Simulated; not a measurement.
# NAs, HSE06 with spin-orbit coupling: a self-consistent calculation at fixed positions

Program: an electronic-structure code (development build), plane waves with its own PAW datasets. The cell is a known structure type with other elements put in, at an estimated volume. It was generated, and needn't be a real material.

## Input

Lengths are in Å, energies in eV and positions fractional. Keys for the starting density, mixing and convergence are left out.

```yaml
crystal:
  lattice:
    - [0.0, 2.539359, 2.539359]
    - [2.539359, 0.0, 2.539359]
    - [2.539359, 2.539359, 0.0]
  atoms:
    - { symbol: "N", position: [0.5, 0.5, 0.5] }
    - { symbol: As, position: [0.0, 0.0, 0.0] }
kpoints:
  mp_grid: { grid: [4, 4, 4], shift: [0, 0, 0] }
magnetization:
  noncollinear: true
  spin_orbit: true
scf:
  occupations: { method: fermi_dirac }
hamiltonian:
  pseudopotentials: { kind: paw_fr }
  xc: hse06
basis:
  ecutwfc: 420
```

## Result

The hybrid ran on the mesh above. Its free energy and density were then corrected to a 6×6×6 mesh, by adding the change that a PBE run showed between the two meshes.

- Free energy: -5236.6934 eV per cell, -2618.3467 eV per atom (its zero depends on the PAW datasets)
- Valence electrons: 20
- k-points at the start of the run: 8
- Spin: spinor wavefunctions, with every site's spin moment under 0.01 μB

Electrons near each atom are the smooth valence density's integral over a sphere (radii in Å: N 1.02, As 1.40). The spheres may overlap, only waves up to 11 Å⁻¹ are summed, and the values aren't ionic charges.

| Atom | Electrons |
|---|---|
| N 1 | 4.42 |
| As 2 | 13.32 |

Long-wave Fourier components of the smooth valence density, as its integral over the cell times exp(-iG·r), in electrons:

| h k l | d, Å | Re | Im |
|---|---|---|---|
| 0 0 1 | 2.932 | 6.43 | 0.00 |
| 0 1 0 | 2.932 | 6.43 | 0.00 |
| 1 0 0 | 2.932 | 6.43 | 0.00 |
| 1 1 1 | 2.932 | 6.43 | 0.00 |
| 0 1 1 | 2.539 | 11.6 | 0.00 |
| 1 0 1 | 2.539 | 11.6 | 0.00 |
| 1 1 0 | 2.539 | 11.6 | 0.00 |
| 0 1 -1 | 1.796 | 7.92 | 0.00 |
| 1 0 -1 | 1.796 | 7.92 | 0.00 |
| 1 1 2 | 1.796 | 7.92 | 0.00 |
| 1 2 1 | 1.796 | 7.92 | 0.00 |
| 1 -1 0 | 1.796 | 7.92 | 0.00 |
| 2 1 1 | 1.796 | 7.92 | 0.00 |
| 0 1 2 | 1.531 | 4.31 | 0.00 |

This state isn't known to be the ground state.
